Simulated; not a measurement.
# Lu4Ca4Rh4, r2SCAN: a self-consistent calculation at fixed positions

Program: an electronic-structure code (development build), plane waves with its own PAW datasets. The cell is a known structure type with other elements put in, at an estimated volume. It was generated, and needn't be a real material.

## Input

Lengths are in Å, energies in eV and positions fractional. Keys for the starting density, mixing and convergence are left out.

```yaml
crystal:
  lattice:
    - [6.885941, 0.0, 0.0]
    - [0.0, 4.120991, 0.0]
    - [0.0, 0.0, 8.461038]
  atoms:
    - { symbol: Lu, position: [0.03837, 0.25, 0.82488] }
    - { symbol: Lu, position: [0.46163, 0.75, 0.32488] }
    - { symbol: Lu, position: [0.53837, 0.25, 0.67512] }
    - { symbol: Lu, position: [0.96163, 0.75, 0.17512] }
    - { symbol: Ca, position: [0.14215, 0.25, 0.44103] }
    - { symbol: Ca, position: [0.35785, 0.75, 0.94103] }
    - { symbol: Ca, position: [0.64215, 0.25, 0.05897] }
    - { symbol: Ca, position: [0.85785, 0.75, 0.55897] }
    - { symbol: Rh, position: [0.74589, 0.25, 0.36541] }
    - { symbol: Rh, position: [0.75411, 0.75, 0.86541] }
    - { symbol: Rh, position: [0.24589, 0.25, 0.13459] }
    - { symbol: Rh, position: [0.25411, 0.75, 0.63459] }
kpoints:
  mp_grid: { grid: [3, 5, 2], shift: [0.5, 0.0, 0.0] }
magnetization:
  spin_polarized: false
scf:
  occupations: { method: fermi_dirac, width: 0.0101 }
  lower_state_search: "off"
hamiltonian:
  pseudopotentials: { kind: paw }
  xc: r2scan
basis:
  ecutwfc: 500
```

## Result

- Free energy: -91926.4355 eV per cell, -7660.5363 eV per atom (its zero depends on the PAW datasets)
- Energy extrapolated to zero smearing: -91926.4328 eV per cell
- Valence electrons: 208
- k-points at the start of the run: 12
- Spin: not polarised

Electrons near each atom are the smooth valence density's integral over a sphere (radii in Å: Lu 1.40, Ca 1.40, Rh 1.40). The spheres may overlap, only waves up to 11 Å⁻¹ are summed, and the values aren't ionic charges.

| Atom | Electrons |
|---|---|
| Lu 1 | 22.94 |
| Lu 2 | 22.94 |
| Lu 3 | 22.94 |
| Lu 4 | 22.94 |
| Ca 5 | 8.87 |
| Ca 6 | 8.87 |
| Ca 7 | 8.87 |
| Ca 8 | 8.87 |
| Rh 9 | 16.48 |
| Rh 10 | 16.48 |
| Rh 11 | 16.48 |
| Rh 12 | 16.48 |

Long-wave Fourier components of the smooth valence density, as its integral over the cell times exp(-iG·r), in electrons:

| h k l | d, Å | Re | Im |
|---|---|---|---|
| 1 0 1 | 5.341 | 20.5 | 0.00 |
| 1 0 -1 | 5.341 | 20.5 | 0.00 |
| 0 0 2 | 4.231 | -32.9 | 0.00 |
| 0 1 1 | 3.705 | 21.0 | 0.00 |
| 0 1 -1 | 3.705 | -21.0 | 0.00 |
| 1 0 2 | 3.605 | -20.9 | 0.00 |
| 1 0 -2 | 3.605 | 20.9 | 0.00 |
| 2 0 0 | 3.443 | 12.2 | 0.00 |
| 1 1 1 | 3.263 | -20.9 | 0.00 |
| 1 1 -1 | 3.263 | -20.9 | 0.00 |
| 1 -1 1 | 3.263 | 20.9 | 0.00 |
| 1 -1 -1 | 3.263 | 20.9 | 0.00 |
| 2 0 1 | 3.189 | 19.3 | 0.00 |
| 2 0 -1 | 3.189 | -19.3 | 0.00 |

This state isn't known to be the ground state.
